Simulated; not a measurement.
# KCeS2, PBE: a self-consistent calculation at fixed positions

Program: an electronic-structure code (development build), plane waves with its own PAW datasets. The cell is a known structure type with other elements put in, at an estimated volume. It was generated, and needn't be a real material.

## Input

Lengths are in Å, energies in eV and positions fractional. Keys for the starting density, mixing and convergence are left out.

```yaml
crystal:
  lattice:
    - [2.058916, 3.566145, 0.0]
    - [-2.058916, 3.566145, 0.0]
    - [-2.058916, 1.188712, 7.515594]
  atoms:
    - { symbol: K, position: [0.0, 0.0, 0.0] }
    - { symbol: Ce, position: [0.5, 0.0, 0.5] }
    - { symbol: S, position: [0.23407, 0.53186, 0.70221] }
    - { symbol: S, position: [0.76593, 0.46814, 0.29779] }
kpoints:
  mp_grid: { grid: [5, 5, 3], shift: [0.0, 0.5, 0.0] }
magnetization:
  spin_polarized: false
scf:
  occupations: { method: fermi_dirac }
  lower_state_search: "off"
hamiltonian:
  pseudopotentials: { kind: paw }
  xc: pbe
basis:
  ecutwfc: 420
```

## Result

- Free energy: -9924.7123 eV per cell, -2481.1781 eV per atom (its zero depends on the PAW datasets)
- Energy extrapolated to zero smearing: -9924.5641 eV per cell
- Valence electrons: 33
- k-points at the start of the run: 24
- Spin: not polarised

Electrons near each atom are the smooth valence density's integral over a sphere (radii in Å: K 1.40, Ce 1.40, S 1.32). The spheres may overlap, only waves up to 11 Å⁻¹ are summed, and the values aren't ionic charges.

| Atom | Electrons |
|---|---|
| K 1 | 7.84 |
| Ce 2 | 9.33 |
| S 3 | 5.39 |
| S 4 | 5.39 |

Long-wave Fourier components of the smooth valence density, as its integral over the cell times exp(-iG·r), in electrons:

| h k l | d, Å | Re | Im |
|---|---|---|---|
| 0 0 1 | 7.516 | -5.29 | 0.00 |
| 0 0 2 | 3.758 | 6.14 | 0.00 |
| 1 1 0 | 3.522 | 0.68 | 0.00 |
| 0 1 1 | 3.522 | 0.68 | 0.00 |
| 1 0 0 | 3.522 | 0.68 | 0.00 |
| 1 1 1 | 3.400 | 4.74 | 0.00 |
| 0 1 0 | 3.400 | 4.74 | 0.00 |
| 1 0 -1 | 3.400 | 4.74 | 0.00 |
| 0 1 2 | 3.014 | 14.7 | 0.00 |
| 1 1 -1 | 3.014 | 14.7 | 0.00 |
| 1 0 1 | 3.014 | 14.7 | 0.00 |
| 0 1 -1 | 2.797 | 2.92 | 0.00 |
| 1 0 -2 | 2.797 | 2.92 | 0.00 |
| 1 1 2 | 2.797 | 2.92 | 0.00 |

This state isn't known to be the ground state.
